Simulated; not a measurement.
# Sr2S2Cu2F2, r2SCAN +U: a self-consistent calculation at fixed positions

Program: an electronic-structure code (development build), plane waves with its own PAW datasets. The cell matches entry 1528746 of the Crystallography Open Database, at 1.013 times its volume per atom.

## Input

Lengths are in Å, energies in eV and positions fractional. Keys for the starting density, mixing and convergence are left out.

```yaml
crystal:
  lattice:
    - [3.97318004, 0.0, 0.0]
    - [0.0, 3.97318004, 0.0]
    - [0.0, 0.0, 8.69660415]
  atoms:
    - { symbol: Sr, position: [0.25, 0.25, 0.1677] }
    - { symbol: Sr, position: [0.75, 0.75, 0.8323] }
    - { symbol: S, position: [0.25, 0.25, 0.6648] }
    - { symbol: S, position: [0.75, 0.75, 0.3352] }
    - { symbol: Cu, position: [0.25, 0.75, 0.0] }
    - { symbol: Cu, position: [0.75, 0.25, 0.0] }
    - { symbol: F, position: [0.25, 0.75, 0.5] }
    - { symbol: F, position: [0.75, 0.25, 0.5] }
kpoints:
  mp_grid: { grid: [5, 5, 2], shift: [0.5, 0.5, 0.0] }
magnetization:
  spin_polarized: true
scf:
  occupations: { method: fermi_dirac }
hamiltonian:
  pseudopotentials: { kind: paw }
  xc: r2scan
  hubbard:
    projectors: all-electron-ortho-atomic
    sites: [{ species: Cu, l: d, u_eff: 1.87 }]
basis:
  ecutwfc: 500
```

## Result

- Free energy: -23795.0869 eV per cell, -2974.3859 eV per atom (its zero depends on the PAW datasets)
- Energy extrapolated to zero smearing: -23795.0288 eV per cell
- Valence electrons: 84
- k-points at the start of the run: 12
- Spin: collinear
- Total spin moment of the cell: about 3.6 μB

Electrons near each atom are the smooth valence density's integral over a sphere (radii in Å: Sr 1.40, S 1.32, Cu 1.40, F 0.96). The spheres may overlap, only waves up to 11 Å⁻¹ are summed, and the values aren't ionic charges. The spin moments are the program's own, from other spheres that don't overlap.

| Atom | Electrons | Spin moment, μB |
|---|---|---|
| Sr 1 | 8.40 | 0.02 |
| Sr 2 | 8.40 | 0.02 |
| S 3 | 4.93 | 0.89 |
| S 4 | 4.93 | 0.89 |
| Cu 5 | 18.80 | 0.06 |
| Cu 6 | 18.80 | 0.06 |
| F 7 | 6.57 | 0.45 |
| F 8 | 6.57 | 0.45 |

Long-wave Fourier components of the smooth valence density, as its integral over the cell times exp(-iG·r), in electrons:

| h k l | d, Å | Re | Im |
|---|---|---|---|
| 0 0 1 | 8.697 | 26.2 | 0.00 |
| 0 0 2 | 4.348 | 35.2 | 0.00 |
| 0 1 1 | 3.614 | -3.95 | 0.00 |
| 0 1 -1 | 3.614 | 3.95 | 0.00 |
| 1 0 1 | 3.614 | -3.95 | 0.00 |
| 1 0 -1 | 3.614 | 3.95 | 0.00 |
| 0 1 2 | 2.933 | -11.9 | 0.00 |
| 0 1 -2 | 2.933 | 11.9 | 0.00 |
| 1 0 2 | 2.933 | -11.9 | 0.00 |
| 1 0 -2 | 2.933 | 11.9 | 0.00 |
| 0 0 3 | 2.899 | 14.0 | 0.00 |
| 1 1 0 | 2.809 | 25.8 | 0.00 |
| 1 -1 0 | 2.809 | -25.8 | 0.00 |
| 1 1 1 | 2.673 | 15.4 | 0.00 |

This state isn't known to be the ground state.
